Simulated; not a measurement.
# N2Cu4F2, BLYP with spin-orbit coupling: a self-consistent calculation at fixed positions

Program: an electronic-structure code (development build), plane waves with its own PAW datasets. The cell is a known structure type with other elements put in, at an estimated volume. It was generated, and needn't be a real material.

## Input

Lengths are in Å, energies in eV and positions fractional. Keys for the starting density, mixing and convergence are left out.

```yaml
crystal:
  lattice:
    - [0.0, 4.045707, 0.0]
    - [4.045707, 0.0, 0.0]
    - [2.022853, 2.022853, -4.852722]
  atoms:
    - { symbol: "N", position: [0.5, 0.5, 0.0] }
    - { symbol: "N", position: [0.25, 0.75, 0.5] }
    - { symbol: Cu, position: [0.1595, 0.1595, 0.681], spin: 1, spin_axis: [0.3591, 0.3591, -0.86145] }
    - { symbol: Cu, position: [0.9095, 0.4095, 0.181], spin: 1, spin_axis: [0.3591, 0.3591, -0.86145] }
    - { symbol: Cu, position: [0.5905, 0.0905, 0.819], spin: 1, spin_axis: [0.3591, 0.3591, -0.86145] }
    - { symbol: Cu, position: [0.8405, 0.8405, 0.319], spin: 1, spin_axis: [0.3591, 0.3591, -0.86145] }
    - { symbol: F, position: [0.0, 0.0, 0.0] }
    - { symbol: F, position: [0.75, 0.25, 0.5] }
kpoints:
  mp_grid: { grid: [5, 5, 4], shift: [0.5, 0.5, 0.0] }
magnetization:
  noncollinear: true
  spin_orbit: true
scf:
  occupations: { method: gaussian, width: 0.0535 }
hamiltonian:
  pseudopotentials: { kind: paw_fr }
  xc: blyp
basis:
  ecutwfc: 420
```

## Result

- Free energy: -28910.7741 eV per cell, -3613.8468 eV per atom (its zero depends on the PAW datasets)
- Energy extrapolated to zero smearing: -28910.7717 eV per cell
- Valence electrons: 100
- k-points at the start of the run: 33
- Spin: spinor wavefunctions
- Total spin moment of the cell: about (-0.2, -0.2, 0.1) μB

Electrons near each atom are the smooth valence density's integral over a sphere (radii in Å: N 1.02, Cu 1.40, F 0.96). The spheres may overlap, only waves up to 11 Å⁻¹ are summed, and the values aren't ionic charges. The spin moments are the program's own, under a smooth weight round each atom that overlaps its neighbours', so an atom can show some of a neighbour's spin and they needn't add up to the total.

| Atom | Electrons | Spin moment (x, y, z), μB |
|---|---|---|
| N 1 | 4.54 | -0.08, -0.08, 0.03 |
| N 2 | 4.54 | -0.08, -0.08, 0.03 |
| Cu 3 | 20.40 | 0.00, 0.00, 0.00 |
| Cu 4 | 20.40 | 0.00, 0.00, 0.00 |
| Cu 5 | 20.40 | 0.00, 0.00, 0.00 |
| Cu 6 | 20.40 | 0.00, 0.00, 0.00 |
| F 7 | 7.35 | 0.00, 0.00, 0.00 |
| F 8 | 7.35 | 0.00, 0.00, 0.00 |

Long-wave Fourier components of the smooth valence density, as its integral over the cell times exp(-iG·r), in electrons:

| h k l | d, Å | Re | Im |
|---|---|---|---|
| 0 1 0 | 3.734 | 18.9 | -18.9 |
| 1 0 0 | 3.734 | 18.9 | 18.9 |
| 0 1 1 | 3.734 | 18.9 | 18.9 |
| 1 0 1 | 3.734 | 18.9 | -18.9 |
| 0 1 -1 | 2.527 | -24.5 | -24.5 |
| 1 0 -1 | 2.527 | -24.5 | 24.5 |
| 0 1 2 | 2.527 | -24.5 | 24.5 |
| 1 0 2 | 2.527 | -24.5 | -24.5 |
| 1 1 0 | 2.464 | -6.97 | 0.00 |
| 1 -1 1 | 2.464 | -6.97 | 0.00 |
| 1 -1 -1 | 2.464 | -6.97 | 0.00 |
| 1 1 2 | 2.464 | -6.97 | 0.00 |
| 0 0 2 | 2.426 | -19.1 | 0.00 |
| 0 2 1 | 2.023 | 58.0 | 0.00 |

This state isn't known to be the ground state.
